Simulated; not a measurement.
# Au8Sr4Si8, PBE: a self-consistent calculation at fixed positions

Program: an electronic-structure code (development build), plane waves with its own PAW datasets. The cell is strained, with displaced atoms. It was generated, and needn't be a real material.

## Input

Lengths are in Å, energies in eV and positions fractional. Keys for the starting density, mixing and convergence are left out.

```yaml
crystal:
  lattice:
    - [2.146296, 6.381838, 5.118891]
    - [6.511514, -2.079114, 5.025318]
    - [2.132587, 2.035946, -4.994898]
  atoms:
    - { symbol: Au, position: [0.435311, 0.399148, 0.33918] }
    - { symbol: Au, position: [0.354883, 0.932754, 0.815693] }
    - { symbol: Au, position: [0.892198, 0.168029, 0.585381] }
    - { symbol: Au, position: [0.858641, 0.70162, 0.012132] }
    - { symbol: Au, position: [0.173306, 0.282372, 0.936063] }
    - { symbol: Au, position: [0.093394, 0.784068, 0.375163] }
    - { symbol: Au, position: [0.617396, 0.10526, 0.149805] }
    - { symbol: Au, position: [0.617141, 0.575861, 0.692327] }
    - { symbol: Sr, position: [0.034198, 0.002425, 0.010681] }
    - { symbol: Sr, position: [0.9908, 0.490099, 0.423376] }
    - { symbol: Sr, position: [0.499515, 0.263382, 0.68601] }
    - { symbol: Sr, position: [0.488761, 0.775433, 0.293109] }
    - { symbol: Si, position: [0.153975, 0.101535, 0.516491] }
    - { symbol: Si, position: [0.160947, 0.605031, 0.02994] }
    - { symbol: Si, position: [0.694845, 0.351289, 0.268754] }
    - { symbol: Si, position: [0.621258, 0.858973, 0.791913] }
    - { symbol: Si, position: [0.354632, 0.130633, 0.216689] }
    - { symbol: Si, position: [0.338551, 0.638696, 0.684795] }
    - { symbol: Si, position: [0.812928, 0.431221, 0.971201] }
    - { symbol: Si, position: [0.807641, 0.949381, 0.408201] }
kpoints:
  mp_grid: { grid: [3, 3, 4], shift: [0.5, 0.5, 0.0] }
magnetization:
  spin_polarized: false
scf:
  occupations: { method: cold, width: 0.0174 }
  lower_state_search: "off"
hamiltonian:
  pseudopotentials: { kind: paw }
  xc: pbe
basis:
  ecutwfc: 420
```

## Result

- Free energy: -124454.5180 eV per cell, -6222.7259 eV per atom (its zero depends on the PAW datasets)
- Energy extrapolated to zero smearing: -124454.5180 eV per cell
- Valence electrons: 224
- k-points at the start of the run: 19
- Spin: not polarised

Electrons near each atom are the smooth valence density's integral over a sphere (radii in Å: Au 1.40, Sr 1.40, Si 1.40). The spheres may overlap, only waves up to 11 Å⁻¹ are summed, and the values aren't ionic charges.

| Atom | Electrons |
|---|---|
| Au 1 | 18.57 |
| Au 2 | 18.45 |
| Au 3 | 18.42 |
| Au 4 | 18.25 |
| Au 5 | 18.13 |
| Au 6 | 18.34 |
| Au 7 | 18.59 |
| Au 8 | 18.42 |
| Sr 9 | 8.21 |
| Sr 10 | 8.17 |
| Sr 11 | 8.35 |
| Sr 12 | 8.18 |
| Si 13 | 3.91 |
| Si 14 | 3.92 |
| Si 15 | 4.08 |
| Si 16 | 4.27 |
| Si 17 | 4.07 |
| Si 18 | 3.91 |
| Si 19 | 3.65 |
| Si 20 | 4.18 |

Long-wave Fourier components of the smooth valence density, as its integral over the cell times exp(-iG·r), in electrons:

| h k l | d, Å | Re | Im |
|---|---|---|---|
| 1 0 0 | 7.852 | -6.75 | 0.68 |
| 0 1 0 | 7.579 | 4.78 | -5.52 |
| 1 1 0 | 6.704 | 3.62 | 2.15 |
| 0 0 1 | 5.499 | 3.46 | -0.69 |
| 0 1 -1 | 5.185 | 11.5 | 1.73 |
| 1 1 -1 | 5.028 | -99.3 | 2.69 |
| 1 -1 0 | 4.714 | 10.4 | -16.7 |
| 1 0 -1 | 4.622 | 2.27 | 0.40 |
| 1 0 1 | 4.395 | 3.80 | -6.14 |
| 2 1 0 | 4.099 | -6.77 | 5.29 |
| 1 2 0 | 3.981 | 19.3 | -5.95 |
| 0 1 1 | 3.960 | 16.9 | 3.93 |
| 2 0 0 | 3.926 | 23.2 | -2.58 |
| 1 2 -1 | 3.860 | -6.21 | 3.97 |

This state isn't known to be the ground state.
